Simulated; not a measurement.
# DyRh, PBE +U: a self-consistent calculation at fixed positions

Program: an electronic-structure code (development build), plane waves with its own PAW datasets. The cell matches entry 1524818 of the Crystallography Open Database, at 1.022 times its volume per atom.

## Input

Lengths are in Å, energies in eV and positions fractional. Keys for the starting density, mixing and convergence are left out.

```yaml
crystal:
  lattice:
    - [3.42751899, 0.0, 0.0]
    - [0.0, 3.42751899, 0.0]
    - [0.0, 0.0, 3.42751899]
  atoms:
    - { symbol: Dy, position: [0.0, 0.0, 0.0] }
    - { symbol: Rh, position: [0.5, 0.5, 0.5] }
kpoints:
  mp_grid: { grid: [5, 5, 5], shift: [0.0, 0.0, 0.0] }
magnetization:
  spin_polarized: true
scf:
  occupations: { method: fermi_dirac }
hamiltonian:
  pseudopotentials: { kind: paw }
  xc: pbe
  hubbard:
    projectors: all-electron-ortho-atomic
    sites:
      - { species: Dy, l: f, u_eff: 2.82 }
      - { species: Rh, l: d, u_eff: 1.64 }
basis:
  ecutwfc: 420
```

## Result

- Free energy: -17008.4163 eV per cell, -8504.2082 eV per atom (its zero depends on the PAW datasets)
- Energy extrapolated to zero smearing: -17008.4056 eV per cell
- Valence electrons: 37
- k-points at the start of the run: 63 (the crystal's symmetry wasn't imposed)
- Spin: collinear
- Total spin moment of the cell: about 5.0 μB

Electrons near each atom are the smooth valence density's integral over a sphere (radii in Å: Dy 1.40, Rh 1.40). The spheres may overlap, only waves up to 11 Å⁻¹ are summed, and the values aren't ionic charges. The spin moments are the program's own, from other spheres that don't overlap.

| Atom | Electrons | Spin moment, μB |
|---|---|---|
| Dy 1 | 17.84 | 4.96 |
| Rh 2 | 16.27 | -0.04 |

Long-wave Fourier components of the smooth valence density, as its integral over the cell times exp(-iG·r), in electrons:

| h k l | d, Å | Re | Im |
|---|---|---|---|
| 0 0 1 | 3.428 | 1.74 | 0.00 |
| 0 1 0 | 3.428 | 1.74 | 0.00 |
| 1 0 0 | 3.428 | 1.73 | 0.00 |
| 0 1 1 | 2.424 | 19.1 | 0.00 |
| 0 1 -1 | 2.424 | 19.1 | 0.00 |
| 1 0 1 | 2.424 | 19.1 | 0.00 |
| 1 0 -1 | 2.424 | 19.1 | 0.00 |
| 1 1 0 | 2.424 | 19.1 | 0.00 |
| 1 -1 0 | 2.424 | 19.1 | 0.00 |
| 1 1 1 | 1.979 | 1.93 | 0.00 |
| 1 1 -1 | 1.979 | 1.93 | 0.00 |
| 1 -1 1 | 1.979 | 1.93 | 0.00 |
| 1 -1 -1 | 1.979 | 1.93 | 0.00 |
| 0 0 2 | 1.714 | 11.9 | 0.00 |

This state isn't known to be the ground state. An open f shell has many self-consistent states, and a run often ends in a higher one.
